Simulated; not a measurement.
# P3Ag3Ca3, PBE: a self-consistent calculation at fixed positions

Program: an electronic-structure code (development build), plane waves with its own PAW datasets. The cell is strained, with displaced atoms. It was generated, and needn't be a real material.

## Input

Lengths are in Å, energies in eV and positions fractional. Keys for the starting density, mixing and convergence are left out.

```yaml
crystal:
  lattice:
    - [6.792833, 0.157933, 0.145788]
    - [-3.259642, 6.008771, -0.134933]
    - [0.086376, -0.042443, 4.23107]
  atoms:
    - { symbol: P, position: [0.307306, 0.646237, 0.004911] }
    - { symbol: P, position: [0.667508, 0.366983, 0.018709] }
    - { symbol: Ag, position: [0.274025, 0.0313, 0.007503] }
    - { symbol: Ag, position: [0.774001, 0.785336, 0.015608] }
    - { symbol: Ag, position: [0.962425, 0.217234, 0.001105] }
    - { symbol: Ca, position: [0.587742, 0.998241, 0.539367] }
    - { symbol: Ca, position: [0.467749, 0.451347, 0.513673] }
    - { symbol: Ca, position: [0.009322, 0.577101, 0.541673] }
    - { symbol: P, position: [0.021693, 0.028366, 0.461341] }
kpoints:
  mp_grid: { grid: [3, 3, 4], shift: [0.0, 0.0, 0.0] }
magnetization:
  spin_polarized: false
scf:
  occupations: { method: fermi_dirac }
  lower_state_search: "off"
hamiltonian:
  pseudopotentials: { kind: paw }
  xc: pbe
basis:
  ecutwfc: 420
```

## Result

- Free energy: -30495.0357 eV per cell, -3388.3373 eV per atom (its zero depends on the PAW datasets)
- Energy extrapolated to zero smearing: -30495.0310 eV per cell
- Valence electrons: 102
- k-points at the start of the run: 19
- Spin: not polarised

Electrons near each atom are the smooth valence density's integral over a sphere (radii in Å: P 1.39, Ag 1.40, Ca 1.40). The spheres may overlap, only waves up to 11 Å⁻¹ are summed, and the values aren't ionic charges.

| Atom | Electrons |
|---|---|
| P 1 | 4.49 |
| P 2 | 4.63 |
| Ag 3 | 18.15 |
| Ag 4 | 18.19 |
| Ag 5 | 18.23 |
| Ca 6 | 8.52 |
| Ca 7 | 8.61 |
| Ca 8 | 8.55 |
| P 9 | 4.57 |

Long-wave Fourier components of the smooth valence density, as the integral over the cell of the density times exp(-iG·r), in electrons:

| h k l | d, Å | Re | Im |
|---|---|---|---|
| 0 1 0 | 6.082 | 15.7 | -2.40 |
| 1 0 0 | 6.045 | 10.1 | 5.35 |
| 1 -1 0 | 5.811 | 11.4 | 1.13 |
| 0 0 1 | 4.228 | 28.0 | 0.71 |
| 1 1 0 | 3.554 | -9.93 | -11.6 |
| 1 0 1 | 3.509 | 14.6 | 0.95 |
| 0 1 -1 | 3.507 | 19.2 | -1.56 |
| 1 -1 1 | 3.497 | 13.3 | -3.53 |
| 0 1 1 | 3.437 | 19.6 | -4.94 |
| 1 0 -1 | 3.421 | 14.1 | 2.55 |
| 1 -2 0 | 3.411 | -6.60 | -12.0 |
| 2 -1 0 | 3.392 | -18.6 | 20.6 |
| 1 -1 -1 | 3.345 | 14.6 | 4.56 |
| 0 2 0 | 3.041 | 3.17 | -6.36 |

This state isn't known to be the ground state.
